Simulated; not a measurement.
# Yb4Zn2Sb4, r2SCAN: a self-consistent calculation at fixed positions

Program: an electronic-structure code (development build), plane waves with its own PAW datasets. The cell is a known structure type with other elements put in, then strained and with its atoms displaced. It was generated, and needn't be a real material.

## Input

Lengths are in Å, energies in eV and positions fractional. Keys for the starting density, mixing and convergence are left out.

```yaml
crystal:
  lattice:
    - [4.573782, -0.009378, 0.009965]
    - [2.304575, -8.693212, -0.015977]
    - [-0.015488, -0.017275, -7.146598]
  atoms:
    - { symbol: Yb, position: [0.290392, 0.41227, 0.459516] }
    - { symbol: Yb, position: [0.68894, 0.612405, 0.976907] }
    - { symbol: Yb, position: [0.506147, 0.029212, 0.783984] }
    - { symbol: Yb, position: [0.5121, 0.976127, 0.266716] }
    - { symbol: Zn, position: [0.141914, 0.802853, 0.600905] }
    - { symbol: Zn, position: [0.938379, 0.175724, 0.095554] }
    - { symbol: Sb, position: [0.090942, 0.855796, 0.02261] }
    - { symbol: Sb, position: [0.947737, 0.134735, 0.479127] }
    - { symbol: Sb, position: [0.341554, 0.367933, 0.978565] }
    - { symbol: Sb, position: [0.657382, 0.651668, 0.4883] }
kpoints:
  mp_grid: { grid: [4, 2, 3], shift: [0.0, 0.0, 0.0] }
magnetization:
  spin_polarized: false
scf:
  occupations: { method: cold, width: 0.0111 }
  lower_state_search: standard
hamiltonian:
  pseudopotentials: { kind: paw }
  xc: r2scan
basis:
  ecutwfc: 500
```

## Result

- Free energy: -87879.4760 eV per cell, -8787.9476 eV per atom (its zero depends on the PAW datasets)
- Energy extrapolated to zero smearing: -87879.4761 eV per cell
- Valence electrons: 180
- k-points at the start of the run: 14
- Spin: not polarised

Electrons near each atom are the smooth valence density's integral over a sphere (radii in Å: Yb 1.40, Zn 1.40, Sb 1.40). The spheres may overlap, only waves up to 11 Å⁻¹ are summed, and the values aren't ionic charges.

| Atom | Electrons |
|---|---|
| Yb 1 | 21.96 |
| Yb 2 | 22.01 |
| Yb 3 | 22.01 |
| Yb 4 | 22.11 |
| Zn 5 | 11.12 |
| Zn 6 | 11.12 |
| Sb 7 | 13.28 |
| Sb 8 | 13.25 |
| Sb 9 | 13.16 |
| Sb 10 | 13.25 |

Long-wave Fourier components of the smooth valence density, as its integral over the cell times exp(-iG·r), in electrons:

| h k l | d, Å | Re | Im |
|---|---|---|---|
| 0 1 0 | 8.688 | 17.3 | 4.27 |
| 0 0 1 | 7.146 | 2.96 | -5.29 |
| 0 1 1 | 5.532 | -3.83 | 4.97 |
| 0 1 -1 | 5.506 | 10.0 | 8.52 |
| 1 1 0 | 4.428 | -19.9 | -1.71 |
| 1 0 0 | 4.419 | -28.0 | -5.11 |
| 0 2 0 | 4.344 | 26.1 | -4.58 |
| 1 1 -1 | 3.769 | 4.26 | -12.3 |
| 1 0 -1 | 3.768 | -4.46 | 20.2 |
| 1 1 1 | 3.759 | -7.78 | -12.7 |
| 1 0 1 | 3.749 | -1.45 | 12.6 |
| 0 2 1 | 3.720 | 8.11 | -8.87 |
| 0 2 -1 | 3.704 | -9.54 | -2.97 |
| 1 2 0 | 3.597 | 16.7 | -1.87 |

This state isn't known to be the ground state.
